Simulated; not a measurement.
# Ho2Sn2Ti2PBO4, PBE: a self-consistent calculation at fixed positions

Program: an electronic-structure code (development build), plane waves with its own PAW datasets. The cell is a stack of two films. It was generated, and needn't be a real material.

## Input

Lengths are in Å, energies in eV and positions fractional. Keys for the starting density, mixing and convergence are left out.

```yaml
crystal:
  lattice:
    - [4.314668, -0.000801, -0.001519]
    - [-0.000801, 4.327077, 0.000587]
    - [-0.004203, 0.001624, 11.942976]
  atoms:
    - { symbol: Ho, position: [0.275387, 0.651134, 0.345562] }
    - { symbol: Ho, position: [0.771173, 0.152613, 0.144357] }
    - { symbol: Sn, position: [0.282218, 0.645004, 0.083018] }
    - { symbol: Sn, position: [0.764888, 0.151268, 0.406898] }
    - { symbol: Ti, position: [0.765887, 0.655601, 0.574595] }
    - { symbol: Ti, position: [0.278878, 0.147853, 0.56534] }
    - { symbol: P, position: [0.875197, 0.889837, 0.722896] }
    - { symbol: B, position: [0.882704, 0.394205, 0.869944] }
    - { symbol: O, position: [0.641556, 0.536394, 0.942288] }
    - { symbol: O, position: [0.739381, 0.159145, 0.801649] }
    - { symbol: O, position: [0.128924, 0.25258, 0.940899] }
    - { symbol: O, position: [0.027843, 0.628351, 0.801571] }
kpoints:
  mp_grid: { grid: [4, 4, 2], shift: [0.0, 0.0, 0.5] }
magnetization:
  spin_polarized: false
scf:
  occupations: { method: fermi_dirac }
  lower_state_search: "off"
hamiltonian:
  pseudopotentials: { kind: paw }
  xc: pbe
basis:
  ecutwfc: 420
```

## Result

- Free energy: -42862.7890 eV per cell, -3571.8991 eV per atom (its zero depends on the PAW datasets)
- Energy extrapolated to zero smearing: -42862.0010 eV per cell
- Valence electrons: 126
- k-points at the start of the run: 16
- Spin: not polarised

Electrons near each atom are the smooth valence density's integral over a sphere (radii in Å: Ho 1.40, Sn 1.40, Ti 1.40, P 1.39, B 1.15, O 0.95). The spheres may overlap, only waves up to 11 Å⁻¹ are summed, and the values aren't ionic charges.

| Atom | Electrons |
|---|---|
| Ho 1 | 18.95 |
| Ho 2 | 18.89 |
| Sn 3 | 12.14 |
| Sn 4 | 12.50 |
| Ti 5 | 11.05 |
| Ti 6 | 10.64 |
| P 7 | 6.68 |
| B 8 | 5.08 |
| O 9 | 5.65 |
| O 10 | 5.93 |
| O 11 | 5.63 |
| O 12 | 5.93 |

Long-wave Fourier components of the smooth valence density, as its integral over the cell times exp(-iG·r), in electrons:

| h k l | d, Å | Re | Im |
|---|---|---|---|
| 0 0 1 | 11.943 | -3.45 | -14.8 |
| 0 0 2 | 5.971 | 8.63 | -0.22 |
| 0 1 0 | 4.327 | -5.20 | -3.93 |
| 1 0 0 | 4.315 | 6.16 | 8.29 |
| 0 1 1 | 4.069 | -5.89 | -8.14 |
| 0 1 -1 | 4.068 | -6.37 | -5.64 |
| 1 0 -1 | 4.059 | 10.3 | -4.11 |
| 1 0 1 | 4.057 | -4.03 | 12.0 |
| 0 0 3 | 3.981 | -5.54 | -10.6 |
| 0 1 2 | 3.504 | -8.24 | -16.8 |
| 0 1 -2 | 3.503 | 1.18 | 7.12 |
| 1 0 -2 | 3.498 | -15.2 | -6.20 |
| 1 0 2 | 3.496 | 4.14 | -2.34 |
| 1 -1 0 | 3.056 | -20.9 | 20.6 |

This state isn't known to be the ground state.
